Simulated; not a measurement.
# MnMg15S16, r2SCAN: a self-consistent calculation at fixed positions

Program: an electronic-structure code (development build), plane waves with its own PAW datasets. The cell is a crystal's, with a point defect. It was generated, and needn't be a real material.

## Input

Lengths are in Å, energies in eV and positions fractional. Keys for the starting density, mixing and convergence are left out.

```yaml
crystal:
  lattice:
    - [-5.25784941, 5.25784941, 5.25784941]
    - [5.25784941, -5.25784941, 5.25784941]
    - [5.25784941, 5.25784941, -5.25784941]
  atoms:
    - { symbol: Mn, position: [0.0, 0.0, 0.0], spin: 4.0 }
    - { symbol: Mg, position: [0.0, 0.25, 0.75] }
    - { symbol: Mg, position: [0.0, 0.5, 0.5] }
    - { symbol: Mg, position: [0.0, 0.75, 0.25] }
    - { symbol: Mg, position: [0.25, 0.0, 0.75] }
    - { symbol: Mg, position: [0.25, 0.25, 0.5] }
    - { symbol: Mg, position: [0.25, 0.5, 0.25] }
    - { symbol: Mg, position: [0.25, 0.75, 0.0] }
    - { symbol: Mg, position: [0.5, 0.0, 0.5] }
    - { symbol: Mg, position: [0.5, 0.25, 0.25] }
    - { symbol: Mg, position: [0.5, 0.5, 0.0] }
    - { symbol: Mg, position: [0.5, 0.75, 0.75] }
    - { symbol: Mg, position: [0.75, 0.0, 0.25] }
    - { symbol: Mg, position: [0.75, 0.25, 0.0] }
    - { symbol: Mg, position: [0.75, 0.5, 0.75] }
    - { symbol: Mg, position: [0.75, 0.75, 0.5] }
    - { symbol: S, position: [0.5, 0.5, 0.5] }
    - { symbol: S, position: [0.5, 0.75, 0.25] }
    - { symbol: S, position: [0.5, 0.0, 0.0] }
    - { symbol: S, position: [0.5, 0.25, 0.75] }
    - { symbol: S, position: [0.75, 0.5, 0.25] }
    - { symbol: S, position: [0.742596811, 0.742596811, 0.0] }
    - { symbol: S, position: [0.742596811, 0.0, 0.742596811] }
    - { symbol: S, position: [0.75, 0.25, 0.5] }
    - { symbol: S, position: [0.0, 0.5, 0.0] }
    - { symbol: S, position: [0.0, 0.742596811, 0.742596811] }
    - { symbol: S, position: [0.0, 0.0, 0.5] }
    - { symbol: S, position: [0.0, 0.257403189, 0.257403189] }
    - { symbol: S, position: [0.25, 0.5, 0.75] }
    - { symbol: S, position: [0.25, 0.75, 0.5] }
    - { symbol: S, position: [0.257403189, 0.0, 0.257403189] }
    - { symbol: S, position: [0.257403189, 0.257403189, 0.0] }
kpoints:
  mp_grid: { grid: [3, 3, 3], shift: [0.0, 0.0, 0.0] }
magnetization:
  spin_polarized: true
scf:
  occupations: { method: fermi_dirac, width: 0.013 }
hamiltonian:
  pseudopotentials: { kind: paw }
  xc: r2scan
basis:
  ecutwfc: 500
total_charge: 1
```

## Result

- Free energy: -47351.2809 eV per cell, -1479.7275 eV per atom (its zero depends on the PAW datasets)
- Energy extrapolated to zero smearing: -47351.2765 eV per cell
- Valence electrons: 260
- k-points at the start of the run: 4
- Spin: collinear

Electrons near each atom are the smooth valence density's integral over a sphere (radii in Å: Mn 1.40, Mg 1.40, S 1.32). The spheres may overlap, only waves up to 11 Å⁻¹ are summed, and the values aren't ionic charges. The spin moments are the program's own, from other spheres that don't overlap.

| Atom | Electrons | Spin moment, μB |
|---|---|---|
| Mn 1 | 13.70 | 4.36 |
| Mg 2 | 8.90 | 0.00 |
| Mg 3 | 8.96 | 0.00 |
| Mg 4 | 8.90 | 0.00 |
| Mg 5 | 8.90 | 0.00 |
| Mg 6 | 8.90 | 0.00 |
| Mg 7 | 8.90 | 0.00 |
| Mg 8 | 8.90 | 0.00 |
| Mg 9 | 8.96 | 0.00 |
| Mg 10 | 8.90 | 0.00 |
| Mg 11 | 8.96 | 0.00 |
| Mg 12 | 8.90 | 0.00 |
| Mg 13 | 8.90 | 0.00 |
| Mg 14 | 8.90 | 0.00 |
| Mg 15 | 8.90 | 0.00 |
| Mg 16 | 8.90 | 0.00 |
| S 17 | 5.46 | -0.02 |
| S 18 | 5.45 | -0.04 |
| S 19 | 5.46 | -0.02 |
| S 20 | 5.45 | -0.04 |
| S 21 | 5.45 | -0.04 |
| S 22 | 5.44 | -0.02 |
| S 23 | 5.44 | -0.02 |
| S 24 | 5.45 | -0.04 |
| S 25 | 5.46 | -0.02 |
| S 26 | 5.44 | -0.02 |
| S 27 | 5.46 | -0.02 |
| S 28 | 5.44 | -0.02 |
| S 29 | 5.45 | -0.04 |
| S 30 | 5.45 | -0.04 |
| S 31 | 5.44 | -0.02 |
| S 32 | 5.44 | -0.02 |

Long-wave Fourier components of the smooth valence density, as its integral over the cell times exp(-iG·r), in electrons:

| h k l | d, Å | Re | Im |
|---|---|---|---|
| 0 0 1 | 7.436 | 3.62 | 0.00 |
| 0 1 0 | 7.436 | 3.62 | 0.00 |
| 0 1 -1 | 7.436 | 3.62 | 0.00 |
| 1 0 0 | 7.436 | 3.62 | 0.00 |
| 1 0 -1 | 7.436 | 3.62 | 0.00 |
| 1 -1 0 | 7.436 | 3.62 | 0.00 |
| 1 1 -1 | 5.258 | 4.31 | 0.00 |
| 1 -1 1 | 5.258 | 4.31 | 0.00 |
| 1 -1 -1 | 5.258 | 4.31 | 0.00 |
| 1 0 1 | 4.293 | 3.33 | 0.00 |
| 0 1 1 | 4.293 | 3.33 | 0.00 |
| 0 1 -2 | 4.293 | 3.33 | 0.00 |
| 0 2 -1 | 4.293 | 3.33 | 0.00 |
| 1 1 0 | 4.293 | 3.33 | 0.00 |

This state isn't known to be the ground state.
